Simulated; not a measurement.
# Nd2Cu2Si2, a composed functional: a self-consistent calculation at fixed positions

Program: an electronic-structure code (development build), plane waves with its own PAW datasets. The cell is a slab in vacuum. It was generated, and needn't be a real material.

## Input

Lengths are in Å, energies in eV and positions fractional. Keys for the starting density, mixing and convergence are left out.

```yaml
crystal:
  lattice:
    - [4.075655, 0.0, 0.0]
    - [0.083929, 7.992532, 0.0]
    - [0.0, 0.0, 14.105189]
  atoms:
    - { symbol: Nd, position: [0.911119, 0.003543, 0.046486], spin: 3.0 }
    - { symbol: Nd, position: [0.917546, 0.510215, 0.040935], spin: 3.0 }
    - { symbol: Cu, position: [0.432317, 0.246905, 0.134612], spin: 1.0 }
    - { symbol: Cu, position: [0.941366, 0.763244, 0.217674], spin: 1.0 }
    - { symbol: Si, position: [0.430133, 0.756105, 0.125724] }
    - { symbol: Si, position: [0.945995, 0.255658, 0.211201] }
kpoints:
  mp_grid: { grid: [5, 3, 1], shift: [0.5, 0.5, 0.0] }
magnetization:
  spin_polarized: true
scf:
  occupations: { method: fermi_dirac }
hamiltonian:
  pseudopotentials: { kind: paw }
  xc: { exchange: r2scan, correlation: pbe }
basis:
  ecutwfc: 500
```

## Result

- Free energy: -29224.2535 eV per cell, -4870.7089 eV per atom (its zero depends on the PAW datasets)
- Energy extrapolated to zero smearing: -29224.1349 eV per cell
- Valence electrons: 74
- k-points at the start of the run: 8
- Spin: collinear
- Total spin moment of the cell: about 8.2 μB

Electrons near each atom are the smooth valence density's integral over a sphere (radii in Å: Nd 1.40, Cu 1.40, Si 1.40). The spheres may overlap, only waves up to 11 Å⁻¹ are summed, and the values aren't ionic charges. The spin moments are the program's own, from other spheres that don't overlap.

| Atom | Electrons | Spin moment, μB |
|---|---|---|
| Nd 1 | 11.53 | 3.46 |
| Nd 2 | 11.52 | 3.52 |
| Cu 3 | 18.60 | 0.05 |
| Cu 4 | 18.28 | -0.01 |
| Si 5 | 3.28 | -0.03 |
| Si 6 | 3.11 | 0.12 |

Long-wave Fourier components of the smooth valence density, as the integral over the cell of the density times exp(-iG·r), in electrons:

| h k l | d, Å | Re | Im |
|---|---|---|---|
| 0 0 1 | 14.105 | 45.5 | -46.3 |
| 0 1 0 | 7.992 | 1.90 | 0.35 |
| 0 0 2 | 7.053 | -1.42 | -42.5 |
| 0 1 1 | 6.954 | 3.84 | -8.36 |
| 0 1 -1 | 6.954 | -2.81 | -4.17 |
| 0 1 2 | 5.288 | -10.2 | -12.5 |
| 0 1 -2 | 5.288 | 6.89 | -9.31 |
| 0 0 3 | 4.702 | -13.7 | -10.6 |
| 1 0 0 | 4.075 | 15.2 | 7.80 |
| 0 1 3 | 4.053 | -21.1 | 4.34 |
| 0 1 -3 | 4.053 | 17.6 | 3.99 |
| 0 2 0 | 3.996 | -18.9 | 0.84 |
| 1 0 1 | 3.915 | 9.62 | -3.43 |
| 1 0 -1 | 3.915 | 3.43 | 12.8 |

This state isn't known to be the ground state. An open f shell has many self-consistent states, and a run often ends in a higher one.
